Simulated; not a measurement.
# CaPt, PBE: a self-consistent calculation at fixed positions

Program: an electronic-structure code (development build), plane waves with its own PAW datasets. The cell is a known structure type with other elements put in, then strained and with its atoms displaced. It was generated, and needn't be a real material.

## Input

Lengths are in Å, energies in eV and positions fractional. Keys for the starting density, mixing and convergence are left out.

```yaml
crystal:
  lattice:
    - [0.024329, 2.644425, 2.658345]
    - [2.701018, 0.003353, 2.679321]
    - [2.649218, 2.6136, 0.055154]
  atoms:
    - { symbol: Ca, position: [0.980739, 0.992833, 0.014589] }
    - { symbol: Pt, position: [0.495492, 0.513901, 0.506465] }
kpoints:
  mp_grid: { grid: [6, 6, 6], shift: [0.0, 0.0, 0.0] }
magnetization:
  spin_polarized: false
scf:
  occupations: { method: fermi_dirac }
  lower_state_search: "off"
hamiltonian:
  pseudopotentials: { kind: paw }
  xc: pbe
basis:
  ecutwfc: 420
```

## Result

- Free energy: -14340.1492 eV per cell, -7170.0746 eV per atom (its zero depends on the PAW datasets)
- Energy extrapolated to zero smearing: -14340.1479 eV per cell
- Valence electrons: 28
- k-points at the start of the run: 112
- Spin: not polarised

Electrons near each atom are the smooth valence density's integral over a sphere (radii in Å: Ca 1.40, Pt 1.40). The spheres may overlap, only waves up to 11 Å⁻¹ are summed, and the values aren't ionic charges.

| Atom | Electrons |
|---|---|
| Ca 1 | 9.05 |
| Pt 2 | 17.20 |

Long-wave Fourier components of the smooth valence density, as its integral over the cell times exp(-iG·r), in electrons:

| h k l | d, Å | Re | Im |
|---|---|---|---|
| 1 1 1 | 3.084 | -5.38 | 1.56 |
| 0 1 0 | 3.079 | -5.37 | 1.24 |
| 1 0 0 | 3.047 | -5.39 | 0.38 |
| 0 0 1 | 3.000 | -5.27 | -0.08 |
| 0 1 1 | 2.662 | 14.7 | -1.48 |
| 1 1 0 | 2.640 | 14.5 | 0.26 |
| 1 0 1 | 2.627 | 14.5 | 0.03 |
| 1 2 1 | 1.902 | 9.02 | -0.70 |
| 1 -1 0 | 1.880 | 8.90 | 0.91 |
| 2 1 1 | 1.875 | 8.82 | 0.22 |
| 1 1 2 | 1.860 | 8.72 | -0.84 |
| 0 1 -1 | 1.850 | 8.64 | 0.17 |
| 1 0 -1 | 1.848 | 8.58 | 1.04 |
| 0 2 1 | 1.618 | -1.56 | 0.87 |

This state isn't known to be the ground state.
